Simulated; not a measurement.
# Nd2O2Cl2, HSE06: a self-consistent calculation at fixed positions

Program: an electronic-structure code (development build), plane waves with its own PAW datasets. The cell matches entry 9009173 of the Crystallography Open Database, at 0.999 times its volume per atom.

## Input

Lengths are in Å, energies in eV and positions fractional. Keys for the starting density, mixing and convergence are left out.

```yaml
crystal:
  lattice:
    - [4.01646529, 0.0, 0.0]
    - [0.0, 4.01646529, 0.0]
    - [0.0, 0.0, 6.77940955]
  atoms:
    - { symbol: Nd, position: [0.0, 0.5, 0.18], spin: 3.0 }
    - { symbol: Nd, position: [0.5, 0.0, 0.82], spin: 3.0 }
    - { symbol: O, position: [0.0, 0.0, 0.0] }
    - { symbol: O, position: [0.5, 0.5, 0.0] }
    - { symbol: Cl, position: [0.0, 0.5, 0.64] }
    - { symbol: Cl, position: [0.5, 0.0, 0.36] }
kpoints:
  mp_grid: { grid: [5, 5, 3], shift: [0, 0, 0] }
magnetization:
  spin_polarized: true
scf:
  occupations: { method: fermi_dirac }
hamiltonian:
  pseudopotentials: { kind: paw }
  xc: hse06
basis:
  ecutwfc: 420
```

## Result

- Free energy: -17976.7015 eV per cell, -2996.1169 eV per atom (its zero depends on the PAW datasets)
- Energy extrapolated to zero smearing: -17976.7015 eV per cell
- Valence electrons: 54
- k-points at the start of the run: 12
- Spin: collinear
- Total spin moment of the cell: about 6.0 μB

Electrons near each atom are the smooth valence density's integral over a sphere (radii in Å: Nd 1.40, O 0.95, Cl 1.28). The spheres may overlap, only waves up to 11 Å⁻¹ are summed, and the values aren't ionic charges. The spin moments are the program's own, from other spheres that don't overlap.

| Atom | Electrons | Spin moment, μB |
|---|---|---|
| Nd 1 | 11.45 | 2.90 |
| Nd 2 | 11.45 | 2.90 |
| O 3 | 5.76 | -0.02 |
| O 4 | 5.76 | -0.02 |
| Cl 5 | 6.29 | -0.01 |
| Cl 6 | 6.29 | -0.01 |

Long-wave Fourier components of the smooth valence density, as its integral over the cell times exp(-iG·r), in electrons:

| h k l | d, Å | Re | Im |
|---|---|---|---|
| 0 0 1 | 6.779 | 13.7 | 0.00 |
| 0 1 1 | 3.455 | 0.00 | 7.28 |
| 0 1 -1 | 3.455 | 0.00 | -7.28 |
| 1 0 1 | 3.455 | 0.00 | -7.28 |
| 1 0 -1 | 3.455 | 0.00 | 7.28 |
| 0 0 2 | 3.390 | -1.15 | 0.00 |
| 1 1 0 | 2.840 | -9.84 | 0.00 |
| 1 -1 0 | 2.840 | -9.84 | 0.00 |
| 1 1 1 | 2.619 | 7.36 | 0.00 |
| 1 1 -1 | 2.619 | 7.37 | -0.01 |
| 1 -1 1 | 2.619 | 7.36 | 0.00 |
| 1 -1 -1 | 2.619 | 7.37 | 0.01 |
| 0 1 2 | 2.591 | 0.00 | 13.7 |
| 0 1 -2 | 2.591 | 0.00 | -13.7 |

This state isn't known to be the ground state. A hybrid can settle in a wrong state on a partly filled d or f shell, so these values are doubtful.
